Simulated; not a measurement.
# Pt2CdSr2, HSE06: a self-consistent calculation at fixed positions

Program: an electronic-structure code (development build), plane waves with its own PAW datasets. The cell matches entry 2241454 of the Crystallography Open Database, at 1.039 times its volume per atom.

## Input

Lengths are in Å, energies in eV and positions fractional. Keys for the starting density, mixing and convergence are left out.

```yaml
crystal:
  lattice:
    - [-2.308972, 3.005523, 4.652481]
    - [4.617945, 0.0, 0.0]
    - [2.308972, 3.005523, -4.652481]
  atoms:
    - { symbol: Pt, position: [0.73034, 0.5, 0.73034] }
    - { symbol: Pt, position: [0.26966, 0.5, 0.26966] }
    - { symbol: Cd, position: [0.0, 0.0, 0.0] }
    - { symbol: Sr, position: [0.69995, 0.19995, 0.30005] }
    - { symbol: Sr, position: [0.30005, 0.80005, 0.69995] }
kpoints:
  mp_grid: { grid: [2, 3, 2], shift: [0, 0, 0] }
magnetization:
  spin_polarized: false
scf:
  occupations: { method: gaussian, width: 0.0388 }
hamiltonian:
  pseudopotentials: { kind: paw }
  xc: hse06
basis:
  ecutwfc: 420
```

## Result

The hybrid ran on the mesh above. Its free energy and density were then corrected to a 4×4×4 mesh, by adding the change that a PBE run showed between the two meshes.

- Free energy: -40405.9388 eV per cell, -8081.1878 eV per atom (its zero depends on the PAW datasets)
- Valence electrons: 76
- k-points at the start of the run: 6
- Spin: not polarised

Electrons near each atom are the smooth valence density's integral over a sphere (radii in Å: Pt 1.40, Cd 1.40, Sr 1.40). The spheres may overlap, only waves up to 11 Å⁻¹ are summed, and the values aren't ionic charges.

| Atom | Electrons |
|---|---|
| Pt 1 | 16.95 |
| Pt 2 | 16.95 |
| Cd 3 | 18.82 |
| Sr 4 | 8.04 |
| Sr 5 | 8.04 |

Long-wave Fourier components of the smooth valence density, as its integral over the cell times exp(-iG·r), in electrons:

| h k l | d, Å | Re | Im |
|---|---|---|---|
| 0 0 1 | 5.049 | 8.94 | 0.00 |
| 1 0 0 | 5.049 | 8.94 | 0.00 |
| 1 0 -1 | 4.652 | 35.0 | 0.00 |
| 0 1 0 | 4.136 | -7.69 | 0.00 |
| 1 -1 -1 | 4.136 | -7.73 | 0.00 |
| 0 1 1 | 3.662 | 6.89 | 0.00 |
| 1 -1 0 | 3.662 | 6.89 | 0.00 |
| 1 0 1 | 3.006 | 1.64 | 0.00 |
| 1 -1 -2 | 2.878 | 22.8 | 0.00 |
| 2 -1 -1 | 2.878 | 22.8 | 0.00 |
| 0 1 -1 | 2.878 | 22.8 | 0.00 |
| 1 1 0 | 2.878 | 22.8 | 0.00 |
| 1 0 -2 | 2.756 | 16.9 | 0.00 |
| 2 0 -1 | 2.756 | 16.9 | 0.00 |

This state isn't known to be the ground state.
